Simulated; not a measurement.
# CrI2Au, r2SCAN: a self-consistent calculation at fixed positions

Program: an electronic-structure code (development build), plane waves with its own PAW datasets. The cell is a known structure type with other elements put in, at an estimated volume. It was generated, and needn't be a real material.

## Input

Lengths are in Å, energies in eV and positions fractional. Keys for the starting density, mixing and convergence are left out.

```yaml
crystal:
  lattice:
    - [3.989637, 0.0, 0.0]
    - [-1.994818, 3.455132, 0.0]
    - [0.0, -2.303417, 8.246586]
  atoms:
    - { symbol: Cr, position: [0.5, 0.0, 0.5] }
    - { symbol: I, position: [0.1119, 0.2238, 0.3357] }
    - { symbol: I, position: [0.8881, 0.7762, 0.6643] }
    - { symbol: Au, position: [0.0, 0.0, 0.0] }
kpoints:
  mp_grid: { grid: [5, 5, 3], shift: [0.0, 0.5, 0.0] }
magnetization:
  spin_polarized: false
scf:
  occupations: { method: fermi_dirac }
  lower_state_search: "off"
hamiltonian:
  pseudopotentials: { kind: paw }
  xc: r2scan
basis:
  ecutwfc: 500
```

## Result

- Free energy: -31599.8755 eV per cell, -7899.9689 eV per atom (its zero depends on the PAW datasets)
- Energy extrapolated to zero smearing: -31599.7768 eV per cell
- Valence electrons: 67
- k-points at the start of the run: 24
- Spin: not polarised

Electrons near each atom are the smooth valence density's integral over a sphere (radii in Å: Cr 1.40, I 1.40, Au 1.40). The spheres may overlap, only waves up to 11 Å⁻¹ are summed, and the values aren't ionic charges.

| Atom | Electrons |
|---|---|
| Cr 1 | 13.39 |
| I 2 | 15.21 |
| I 3 | 15.21 |
| Au 4 | 17.69 |

Long-wave Fourier components of the smooth valence density, as its integral over the cell times exp(-iG·r), in electrons:

| h k l | d, Å | Re | Im |
|---|---|---|---|
| 0 0 1 | 8.247 | -11.4 | 0.00 |
| 0 0 2 | 4.123 | 13.9 | 0.00 |
| 0 1 -1 | 3.422 | 19.8 | 0.00 |
| 1 0 0 | 3.422 | 19.8 | 0.00 |
| 1 -1 0 | 3.422 | 19.8 | 0.00 |
| 0 1 0 | 3.328 | 26.4 | 0.00 |
| 1 0 -1 | 3.328 | 26.4 | 0.00 |
| 1 -1 1 | 3.328 | 26.4 | 0.00 |
| 0 1 -2 | 3.016 | 2.07 | 0.00 |
| 1 0 1 | 3.016 | 2.07 | 0.00 |
| 1 -1 -1 | 3.016 | 2.07 | 0.00 |
| 0 1 1 | 2.833 | -15.7 | 0.00 |
| 1 0 -2 | 2.833 | -15.7 | 0.00 |
| 1 -1 2 | 2.833 | -15.7 | 0.00 |

This state isn't known to be the ground state.
